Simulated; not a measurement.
# NiO2Ag2, PBE: a self-consistent calculation at fixed positions

Program: an electronic-structure code (development build), plane waves with its own PAW datasets. The cell is strained, with displaced atoms. It was generated, and needn't be a real material.

## Input

Lengths are in Å, energies in eV and positions fractional. Keys for the starting density, mixing and convergence are left out.

```yaml
crystal:
  lattice:
    - [-0.012368, 3.003948, 0.001614]
    - [2.607893, -1.512685, 0.006377]
    - [-0.896267, 1.501098, -8.315614]
  atoms:
    - { symbol: Ni, position: [0.000522, 0.014745, 0.001168] }
    - { symbol: O, position: [0.396628, 0.663392, 0.879509] }
    - { symbol: O, position: [0.610334, 0.351446, 0.12492] }
    - { symbol: Ag, position: [0.797501, 0.228639, 0.635925] }
    - { symbol: Ag, position: [0.223042, 0.788363, 0.361838] }
kpoints:
  mp_grid: { grid: [7, 7, 2], shift: [0.0, 0.5, 0.5] }
magnetization:
  spin_polarized: false
scf:
  occupations: { method: fermi_dirac }
  lower_state_search: "off"
hamiltonian:
  pseudopotentials: { kind: paw }
  xc: pbe
basis:
  ecutwfc: 420
```

## Result

- Free energy: -22152.6878 eV per cell, -4430.5376 eV per atom (its zero depends on the PAW datasets)
- Energy extrapolated to zero smearing: -22152.6348 eV per cell
- Valence electrons: 68
- k-points at the start of the run: 49
- Spin: not polarised

Electrons near each atom are the smooth valence density's integral over a sphere (radii in Å: Ni 1.38, O 0.95, Ag 1.40). The spheres may overlap, only waves up to 11 Å⁻¹ are summed, and the values aren't ionic charges.

| Atom | Electrons |
|---|---|
| Ni 1 | 18.02 |
| O 2 | 5.54 |
| O 3 | 5.54 |
| Ag 4 | 17.92 |
| Ag 5 | 17.93 |

Long-wave Fourier components of the smooth valence density, as the integral over the cell of the density times exp(-iG·r), in electrons:

| h k l | d, Å | Re | Im |
|---|---|---|---|
| 0 0 1 | 8.314 | 2.16 | -0.41 |
| 0 0 2 | 4.157 | 11.0 | -0.29 |
| 0 0 3 | 2.771 | 27.3 | 0.37 |
| 1 -1 1 | 2.597 | 12.9 | 0.93 |
| 0 1 0 | 2.586 | 12.2 | -1.17 |
| 1 0 0 | 2.579 | 11.5 | -0.24 |
| 1 -1 0 | 2.554 | -8.45 | 1.31 |
| 0 1 -1 | 2.550 | -5.38 | 0.06 |
| 1 0 1 | 2.536 | -8.13 | 1.02 |
| 1 -1 2 | 2.410 | 15.8 | 0.95 |
| 1 0 -1 | 2.397 | 16.7 | -0.76 |
| 0 1 1 | 2.396 | 17.6 | -1.36 |
| 0 1 -2 | 2.312 | 36.2 | -2.29 |
| 1 -1 -1 | 2.311 | 34.2 | 0.96 |

This state isn't known to be the ground state. Spin polarisation was switched off, and a magnetic state may lie much lower.
